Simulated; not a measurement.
# La2F3, a composed functional: a self-consistent calculation at fixed positions

Program: an electronic-structure code (development build), plane waves with its own PAW datasets. The cell is a known structure type with other elements put in, at an estimated volume. It was generated, and needn't be a real material.

## Input

Lengths are in Å, energies in eV and positions fractional. Keys for the starting density, mixing and convergence are left out.

```yaml
crystal:
  lattice:
    - [4.129174, 0.0, 0.0]
    - [-2.064587, 3.575969, 0.0]
    - [0.0, 0.0, 6.430163]
  atoms:
    - { symbol: La, position: [0.3333, 0.6667, 0.25] }
    - { symbol: La, position: [0.6667, 0.3333, 0.75] }
    - { symbol: F, position: [0.25, 0.25, 0.0] }
    - { symbol: F, position: [0.75, 0.0, 0.0] }
    - { symbol: F, position: [0.0, 0.75, 0.0] }
kpoints:
  mp_grid: { grid: [3, 3, 2], shift: [0, 0, 0] }
magnetization:
  spin_polarized: false
scf:
  occupations: { method: cold, width: 0.0362 }
hamiltonian:
  pseudopotentials: { kind: paw }
  xc:
    exchange: pbe
    correlation: pbe
    exx: { coeff: 0.195, omega: 0.128 }
basis:
  ecutwfc: 420
```

## Result

The hybrid ran on the mesh above. Its free energy and density were then corrected to a 5×5×3 mesh, by adding the change that a PBE run showed between the two meshes.

- Free energy: -14932.3183 eV per cell, -2986.4637 eV per atom (its zero depends on the PAW datasets)
- Valence electrons: 43
- k-points at the start of the run: 8
- Spin: not polarised

Electrons near each atom are the smooth valence density's integral over a sphere (radii in Å: La 1.40, F 0.96). The spheres may overlap, only waves up to 11 Å⁻¹ are summed, and the values aren't ionic charges.

| Atom | Electrons |
|---|---|
| La 1 | 8.23 |
| La 2 | 8.23 |
| F 3 | 6.88 |
| F 4 | 6.89 |
| F 5 | 6.89 |

Long-wave Fourier components of the smooth valence density, as its integral over the cell times exp(-iG·r), in electrons:

| h k l | d, Å | Re | Im |
|---|---|---|---|
| 0 0 1 | 6.430 | 19.9 | 0.00 |
| 1 -1 0 | 3.576 | 0.79 | 0.00 |
| 0 1 0 | 3.576 | 0.82 | 0.00 |
| 1 0 0 | 3.576 | 0.82 | 0.00 |
| 0 0 2 | 3.215 | 8.40 | 0.00 |
| 1 -1 1 | 3.125 | 12.8 | 0.00 |
| 1 -1 -1 | 3.125 | -2.03 | 0.00 |
| 0 1 1 | 3.125 | 12.8 | 0.00 |
| 0 1 -1 | 3.125 | -2.00 | 0.00 |
| 1 0 1 | 3.125 | -2.00 | 0.00 |
| 1 0 -1 | 3.125 | 12.8 | 0.00 |
| 1 -1 2 | 2.391 | 7.28 | 0.00 |
| 1 -1 -2 | 2.391 | 7.30 | 0.00 |
| 0 1 2 | 2.391 | 7.27 | 0.00 |

This state isn't known to be the ground state.
